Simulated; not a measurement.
# Cs2Ni2P6, revPBE: a self-consistent calculation at fixed positions

Program: an electronic-structure code (development build), plane waves with its own PAW datasets. The cell is a known structure type with other elements put in, at an estimated volume. It was generated, and needn't be a real material.

## Input

Lengths are in Å, energies in eV and positions fractional. Keys for the starting density, mixing and convergence are left out.

```yaml
crystal:
  lattice:
    - [6.670816, 0.0, 0.0]
    - [-3.335408, 5.777098, 0.0]
    - [0.0, 0.0, 5.567661]
  atoms:
    - { symbol: Cs, position: [0.3333, 0.6667, 0.75] }
    - { symbol: Cs, position: [0.6666, 0.3333, 0.25] }
    - { symbol: Ni, position: [0.0, 0.0, 0.0] }
    - { symbol: Ni, position: [0.0, 0.0, 0.5] }
    - { symbol: P, position: [0.15752, 0.31504, 0.25] }
    - { symbol: P, position: [0.84248, 0.15752, 0.75] }
    - { symbol: P, position: [0.68496, 0.84248, 0.25] }
    - { symbol: P, position: [0.84248, 0.68496, 0.75] }
    - { symbol: P, position: [0.15752, 0.84248, 0.25] }
    - { symbol: P, position: [0.31504, 0.15752, 0.75] }
kpoints:
  mp_grid: { grid: [3, 3, 3], shift: [0.0, 0.0, 0.5] }
magnetization:
  spin_polarized: false
scf:
  occupations: { method: fermi_dirac, width: 0.1289 }
  lower_state_search: "off"
hamiltonian:
  pseudopotentials: { kind: paw }
  xc: revpbe
basis:
  ecutwfc: 420
```

## Result

- Free energy: -27587.5971 eV per cell, -2758.7597 eV per atom (its zero depends on the PAW datasets)
- Energy extrapolated to zero smearing: -27587.3832 eV per cell
- Valence electrons: 84
- k-points at the start of the run: 8
- Spin: not polarised

Electrons near each atom are the smooth valence density's integral over a sphere (radii in Å: Cs 1.40, Ni 1.38, P 1.39). The spheres may overlap, only waves up to 11 Å⁻¹ are summed, and the values aren't ionic charges.

| Atom | Electrons |
|---|---|
| Cs 1 | 6.74 |
| Cs 2 | 6.74 |
| Ni 3 | 18.29 |
| Ni 4 | 18.29 |
| P 5 | 4.27 |
| P 6 | 4.27 |
| P 7 | 4.27 |
| P 8 | 4.27 |
| P 9 | 4.27 |
| P 10 | 4.27 |

Long-wave Fourier components of the smooth valence density, as its integral over the cell times exp(-iG·r), in electrons:

| h k l | d, Å | Re | Im |
|---|---|---|---|
| 0 1 0 | 5.777 | 31.8 | 0.00 |
| 1 0 0 | 5.777 | 31.8 | 0.00 |
| 1 -1 0 | 5.777 | 31.8 | 0.00 |
| 0 1 1 | 4.009 | -3.94 | 0.00 |
| 0 1 -1 | 4.009 | 3.94 | 0.00 |
| 1 0 1 | 4.009 | 3.94 | 0.00 |
| 1 0 -1 | 4.009 | -3.94 | 0.00 |
| 1 -1 1 | 4.009 | -3.94 | 0.00 |
| 1 -1 -1 | 4.009 | 3.94 | 0.00 |
| 1 1 0 | 3.335 | 31.5 | 0.00 |
| 1 -2 0 | 3.335 | 31.5 | 0.00 |
| 2 -1 0 | 3.335 | 31.5 | 0.00 |
| 0 2 0 | 2.889 | 19.3 | 0.00 |
| 2 0 0 | 2.889 | 19.3 | 0.00 |

This state isn't known to be the ground state.
